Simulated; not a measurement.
# AsBO4, PBE: a self-consistent calculation at fixed positions

Program: an electronic-structure code (development build), plane waves with its own PAW datasets. The cell is strained, with displaced atoms. It was generated, and needn't be a real material.

## Input

Lengths are in Å, energies in eV and positions fractional. Keys for the starting density, mixing and convergence are left out.

```yaml
crystal:
  lattice:
    - [0.03101, 4.431974, -0.042159]
    - [4.451066, 0.03101, -0.01933]
    - [2.255771, 2.263627, -3.423351]
  atoms:
    - { symbol: As, position: [0.992207, 0.994376, 0.013353] }
    - { symbol: B, position: [0.757995, 0.266115, 0.490416] }
    - { symbol: O, position: [0.417981, 0.319913, 0.706094] }
    - { symbol: O, position: [0.69524, 0.116489, 0.280576] }
    - { symbol: O, position: [0.895075, 0.979004, 0.708599] }
    - { symbol: O, position: [0.026383, 0.587048, 0.282026] }
kpoints:
  mp_grid: { grid: [5, 5, 5], shift: [0.0, 0.0, 0.0] }
magnetization:
  spin_polarized: false
scf:
  occupations: { method: fermi_dirac }
  lower_state_search: "off"
hamiltonian:
  pseudopotentials: { kind: paw }
  xc: pbe
basis:
  ecutwfc: 420
```

## Result

- Free energy: -7281.4090 eV per cell, -1213.5682 eV per atom (its zero depends on the PAW datasets)
- Energy extrapolated to zero smearing: -7281.4090 eV per cell
- Valence electrons: 42
- k-points at the start of the run: 63
- Spin: not polarised

Electrons near each atom are the smooth valence density's integral over a sphere (radii in Å: As 1.40, B 1.15, O 0.95). The spheres may overlap, only waves up to 11 Å⁻¹ are summed, and the values aren't ionic charges.

| Atom | Electrons |
|---|---|
| As 1 | 16.75 |
| B 2 | 4.97 |
| O 3 | 5.89 |
| O 4 | 5.94 |
| O 5 | 5.86 |
| O 6 | 5.98 |

Long-wave Fourier components of the smooth valence density, as its integral over the cell times exp(-iG·r), in electrons:

| h k l | d, Å | Re | Im |
|---|---|---|---|
| 1 0 1 | 3.742 | 13.6 | -6.24 |
| 0 1 1 | 3.736 | 13.4 | 5.42 |
| 0 1 0 | 3.707 | 13.0 | -5.68 |
| 1 0 0 | 3.678 | 13.7 | 6.44 |
| 0 0 1 | 3.392 | 4.69 | -1.08 |
| 1 1 1 | 3.162 | 8.05 | 1.13 |
| 1 -1 0 | 3.119 | 8.23 | 0.20 |
| 1 1 2 | 2.336 | 9.17 | -13.2 |
| 1 -1 1 | 2.304 | 9.10 | 11.9 |
| 1 1 0 | 2.291 | 9.61 | 12.5 |
| 1 -1 -1 | 2.287 | 7.77 | -11.4 |
| 0 2 1 | 2.225 | -1.95 | -0.75 |
| 2 0 1 | 2.216 | -1.60 | 1.03 |
| 1 0 2 | 2.030 | 4.73 | -2.04 |

This state isn't known to be the ground state.
